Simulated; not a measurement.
# SiCd, PBE: a self-consistent calculation at fixed positions

Program: an electronic-structure code (development build), plane waves with its own PAW datasets. The cell is a known structure type with other elements put in, at an estimated volume. It was generated, and needn't be a real material.

## Input

Lengths are in Å, energies in eV and positions fractional. Keys for the starting density, mixing and convergence are left out.

```yaml
crystal:
  lattice:
    - [3.340692, 0.0, 0.0]
    - [0.0, 3.340692, 0.0]
    - [0.0, 0.0, 3.340692]
  atoms:
    - { symbol: Si, position: [0.5, 0.5, 0.5] }
    - { symbol: Cd, position: [0.0, 0.0, 0.0] }
kpoints:
  mp_grid: { grid: [5, 5, 5], shift: [0.0, 0.0, 0.0] }
magnetization:
  spin_polarized: false
scf:
  occupations: { method: fermi_dirac }
  lower_state_search: "off"
hamiltonian:
  pseudopotentials: { kind: paw }
  xc: pbe
basis:
  ecutwfc: 420
```

## Result

- Free energy: -8889.0013 eV per cell, -4444.5007 eV per atom (its zero depends on the PAW datasets)
- Energy extrapolated to zero smearing: -8888.9715 eV per cell
- Valence electrons: 24
- k-points at the start of the run: 10
- Spin: not polarised

Electrons near each atom are the smooth valence density's integral over a sphere (radii in Å: Si 1.40, Cd 1.40). The spheres may overlap, only waves up to 11 Å⁻¹ are summed, and the values aren't ionic charges.

| Atom | Electrons |
|---|---|
| Si 1 | 3.05 |
| Cd 2 | 18.80 |

Long-wave Fourier components of the smooth valence density, as its integral over the cell times exp(-iG·r), in electrons:

| h k l | d, Å | Re | Im |
|---|---|---|---|
| 0 0 1 | 3.341 | 13.0 | 0.00 |
| 0 1 0 | 3.341 | 13.0 | 0.00 |
| 1 0 0 | 3.341 | 13.0 | 0.00 |
| 0 1 1 | 2.362 | 11.4 | 0.00 |
| 0 1 -1 | 2.362 | 11.4 | 0.00 |
| 1 0 1 | 2.362 | 11.4 | 0.00 |
| 1 0 -1 | 2.362 | 11.4 | 0.00 |
| 1 1 0 | 2.362 | 11.4 | 0.00 |
| 1 -1 0 | 2.362 | 11.4 | 0.00 |
| 1 1 1 | 1.929 | 8.84 | 0.00 |
| 1 1 -1 | 1.929 | 8.84 | 0.00 |
| 1 -1 1 | 1.929 | 8.84 | 0.00 |
| 1 -1 -1 | 1.929 | 8.84 | 0.00 |
| 0 0 2 | 1.670 | 7.00 | 0.00 |

This state isn't known to be the ground state.
